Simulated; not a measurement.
# Se6Gd2Ba2Pd2, r2SCAN: a self-consistent calculation at fixed positions

Program: an electronic-structure code (development build), plane waves with its own PAW datasets. The cell is a slab in vacuum. It was generated, and needn't be a real material.

## Input

Lengths are in Å, energies in eV and positions fractional. Keys for the starting density, mixing and convergence are left out.

```yaml
crystal:
  lattice:
    - [4.220054, 0.0, 0.0]
    - [-0.123563, -10.258221, 0.0]
    - [0.0, 0.0, 16.841806]
  atoms:
    - { symbol: Se, position: [0.832923, 0.950096, 0.373097] }
    - { symbol: Se, position: [0.781914, 0.45307, 0.151449] }
    - { symbol: Se, position: [0.811813, 0.065692, 0.147817] }
    - { symbol: Se, position: [0.784839, 0.567546, 0.365356] }
    - { symbol: Gd, position: [0.276871, 0.021984, 0.248994] }
    - { symbol: Gd, position: [0.278132, 0.514651, 0.266082] }
    - { symbol: Ba, position: [0.737154, 0.737023, 0.039686] }
    - { symbol: Ba, position: [0.317147, 0.26863, 0.049835] }
    - { symbol: Se, position: [0.259793, 0.758287, 0.179522] }
    - { symbol: Se, position: [0.348776, 0.261832, 0.32728] }
    - { symbol: Pd, position: [0.809975, 0.763132, 0.294855] }
    - { symbol: Pd, position: [0.758085, 0.25276, 0.240091] }
kpoints:
  mp_grid: { grid: [4, 2, 1], shift: [0.0, 0.5, 0.0] }
magnetization:
  spin_polarized: false
scf:
  occupations: { method: fermi_dirac }
  lower_state_search: standard
hamiltonian:
  pseudopotentials: { kind: paw }
  xc: r2scan
basis:
  ecutwfc: 500
```

## Result

- Free energy: -77459.0568 eV per cell, -6454.9214 eV per atom (its zero depends on the PAW datasets)
- Energy extrapolated to zero smearing: -77458.8307 eV per cell
- Valence electrons: 188
- k-points at the start of the run: 4
- Spin: not polarised

Electrons near each atom are the smooth valence density's integral over a sphere (radii in Å: Se 1.40, Gd 1.40, Ba 1.40, Pd 1.40). The spheres may overlap, only waves up to 11 Å⁻¹ are summed, and the values aren't ionic charges.

| Atom | Electrons |
|---|---|
| Se 1 | 14.99 |
| Se 2 | 15.14 |
| Se 3 | 15.23 |
| Se 4 | 15.16 |
| Gd 5 | 15.87 |
| Gd 6 | 15.87 |
| Ba 7 | 7.32 |
| Ba 8 | 7.32 |
| Se 9 | 15.11 |
| Se 10 | 15.18 |
| Pd 11 | 17.37 |
| Pd 12 | 17.48 |

Long-wave Fourier components of the smooth valence density, as its integral over the cell times exp(-iG·r), in electrons:

| h k l | d, Å | Re | Im |
|---|---|---|---|
| 0 0 1 | 16.842 | 9.02 | -152 |
| 0 1 0 | 10.258 | -1.12 | -0.29 |
| 0 1 1 | 8.761 | -2.56 | -5.43 |
| 0 1 -1 | 8.761 | 1.65 | -6.23 |
| 0 0 2 | 8.421 | -79.2 | 2.83 |
| 0 1 2 | 6.509 | -8.77 | 2.71 |
| 0 1 -2 | 6.509 | 8.44 | 7.16 |
| 0 0 3 | 5.614 | 17.1 | 22.6 |
| 0 2 0 | 5.129 | -1.01 | -4.39 |
| 0 1 3 | 4.925 | 0.15 | 4.90 |
| 0 1 -3 | 4.925 | -12.1 | 5.60 |
| 0 2 1 | 4.907 | -14.9 | -2.58 |
| 0 2 -1 | 4.907 | -6.69 | 1.01 |
| 0 2 2 | 4.380 | -1.68 | 5.64 |

This state isn't known to be the ground state.
